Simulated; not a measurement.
# Au5Sn, a composed functional: a self-consistent calculation at fixed positions

Program: an electronic-structure code (development build), plane waves with its own PAW datasets. The cell matches entry 1510571 of the Crystallography Open Database, at 0.983 times its volume per atom.

## Input

Lengths are in Å, energies in eV and positions fractional. Keys for the starting density, mixing and convergence are left out.

```yaml
crystal:
  lattice:
    - [2.531784, 4.385178, 0.0]
    - [-2.531784, 4.385178, 0.0]
    - [-2.531784, 1.461723, 4.750994]
  atoms:
    - { symbol: Au, position: [0.6693, 0.6614, 0.0079] }
    - { symbol: Au, position: [0.3307, 0.3386, 0.9921] }
    - { symbol: Sn, position: [0.0, 0.0, 0.0] }
    - { symbol: Au, position: [0.5, 0.6736, 0.5001] }
    - { symbol: Au, position: [0.8264, 0.9999, 0.5001] }
    - { symbol: Au, position: [0.1737, 0.3263, 0.5001] }
kpoints:
  mp_grid: { grid: [4, 5, 4], shift: [0.0, 0.0, 0.0] }
magnetization:
  spin_polarized: false
scf:
  occupations: { method: fermi_dirac }
  lower_state_search: "off"
hamiltonian:
  pseudopotentials: { kind: paw }
  xc: { exchange: { rpbe: 0.39, b88: 0.61 }, correlation: lyp }
basis:
  ecutwfc: 420
```

## Result

- Free energy: -71862.3949 eV per cell, -11977.0658 eV per atom (its zero depends on the PAW datasets)
- Energy extrapolated to zero smearing: -71862.3622 eV per cell
- Valence electrons: 109
- k-points at the start of the run: 42
- Spin: not polarised

Electrons near each atom are the smooth valence density's integral over a sphere (radii in Å: Au 1.40, Sn 1.40). The spheres may overlap, only waves up to 11 Å⁻¹ are summed, and the values aren't ionic charges.

| Atom | Electrons |
|---|---|
| Au 1 | 17.94 |
| Au 2 | 17.94 |
| Sn 3 | 12.32 |
| Au 4 | 17.91 |
| Au 5 | 17.91 |
| Au 6 | 17.91 |

Long-wave Fourier components of the smooth valence density, as its integral over the cell times exp(-iG·r), in electrons:

| h k l | d, Å | Re | Im |
|---|---|---|---|
| 0 0 1 | 4.751 | -4.64 | 0.03 |
| 0 1 1 | 4.191 | -5.13 | 0.00 |
| 1 0 0 | 4.191 | -5.13 | 0.00 |
| 1 1 0 | 4.191 | -5.13 | 0.01 |
| 0 1 0 | 3.735 | -3.93 | 0.01 |
| 1 0 -1 | 3.735 | -3.93 | 0.00 |
| 1 1 1 | 3.735 | -3.94 | 0.00 |
| 0 1 2 | 2.765 | -1.22 | 0.00 |
| 1 0 1 | 2.765 | -1.21 | 0.00 |
| 1 1 -1 | 2.765 | -1.21 | 0.00 |
| 1 2 1 | 2.532 | 11.8 | -25.6 |
| 1 -1 -1 | 2.532 | 11.9 | -25.6 |
| 2 1 0 | 2.532 | 11.9 | 25.6 |
| 1 0 -2 | 2.390 | -4.69 | -0.01 |

This state isn't known to be the ground state.
